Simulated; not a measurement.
# Rb3Ga9, a composed functional: a self-consistent calculation at fixed positions

Program: an electronic-structure code (development build), plane waves with its own PAW datasets. The cell is a slab in vacuum. It was generated, and needn't be a real material.

## Input

Lengths are in Å, energies in eV and positions fractional. Keys for the starting density, mixing and convergence are left out.

```yaml
crystal:
  lattice:
    - [8.880112, 0.0, 0.0]
    - [-2.078434, -5.951254, 0.0]
    - [0.0, 0.0, 14.68091]
  atoms:
    - { symbol: Rb, position: [0.180251, 0.090081, 0.235567] }
    - { symbol: Ga, position: [0.852574, 0.147524, 0.06567] }
    - { symbol: Ga, position: [0.310836, 0.681944, 0.125091] }
    - { symbol: Ga, position: [0.831958, 0.71497, 0.082309] }
    - { symbol: Ga, position: [0.387575, 0.713488, 0.276961] }
    - { symbol: Ga, position: [0.033202, 0.542113, 0.054938] }
    - { symbol: Ga, position: [0.544837, 0.066329, 0.14925] }
    - { symbol: Ga, position: [0.608317, 0.763166, 0.013602] }
    - { symbol: Ga, position: [0.550849, 0.481974, 0.145933] }
    - { symbol: Ga, position: [0.754141, 0.902704, 0.2238] }
    - { symbol: Rb, position: [0.566547, 0.306576, 0.342829] }
    - { symbol: Rb, position: [0.946903, 0.473361, 0.274343] }
kpoints:
  mp_grid: { grid: [2, 3, 1], shift: [0.0, 0.0, 0.0] }
magnetization:
  spin_polarized: false
scf:
  occupations: { method: fermi_dirac }
  lower_state_search: "off"
hamiltonian:
  pseudopotentials: { kind: paw }
  xc: { exchange: r2scan, correlation: pbe }
basis:
  ecutwfc: 500
```

## Result

- Free energy: -43936.6916 eV per cell, -3661.3910 eV per atom (its zero depends on the PAW datasets)
- Energy extrapolated to zero smearing: -43936.6624 eV per cell
- Valence electrons: 144
- k-points at the start of the run: 4
- Spin: not polarised

Electrons near each atom are the smooth valence density's integral over a sphere (radii in Å: Rb 1.40, Ga 1.40). The spheres may overlap, only waves up to 11 Å⁻¹ are summed, and the values aren't ionic charges.

| Atom | Electrons |
|---|---|
| Rb 1 | 7.48 |
| Ga 2 | 11.89 |
| Ga 3 | 12.04 |
| Ga 4 | 12.22 |
| Ga 5 | 11.93 |
| Ga 6 | 11.99 |
| Ga 7 | 11.97 |
| Ga 8 | 11.92 |
| Ga 9 | 12.02 |
| Ga 10 | 11.93 |
| Rb 11 | 7.51 |
| Rb 12 | 7.50 |

Long-wave Fourier components of the smooth valence density, as the integral over the cell of the density times exp(-iG·r), in electrons:

| h k l | d, Å | Re | Im |
|---|---|---|---|
| 0 0 1 | 14.681 | 66.9 | -95.7 |
| 1 0 0 | 8.383 | -17.7 | 24.5 |
| 0 0 2 | 7.340 | -12.1 | -56.3 |
| 1 0 1 | 7.280 | 10.3 | 37.2 |
| 1 0 -1 | 7.280 | -7.79 | 3.27 |
| 0 1 0 | 5.951 | -8.01 | 28.2 |
| 1 -1 0 | 5.848 | -8.53 | 22.4 |
| 1 0 2 | 5.523 | 27.9 | 15.8 |
| 1 0 -2 | 5.523 | 2.26 | 11.3 |
| 0 1 1 | 5.515 | 9.52 | 23.9 |
| 0 1 -1 | 5.515 | -18.8 | 19.4 |
| 1 -1 1 | 5.432 | 8.88 | 23.9 |
| 1 -1 -1 | 5.432 | -13.0 | 10.7 |
| 0 0 3 | 4.894 | -0.79 | -19.1 |

This state isn't known to be the ground state.
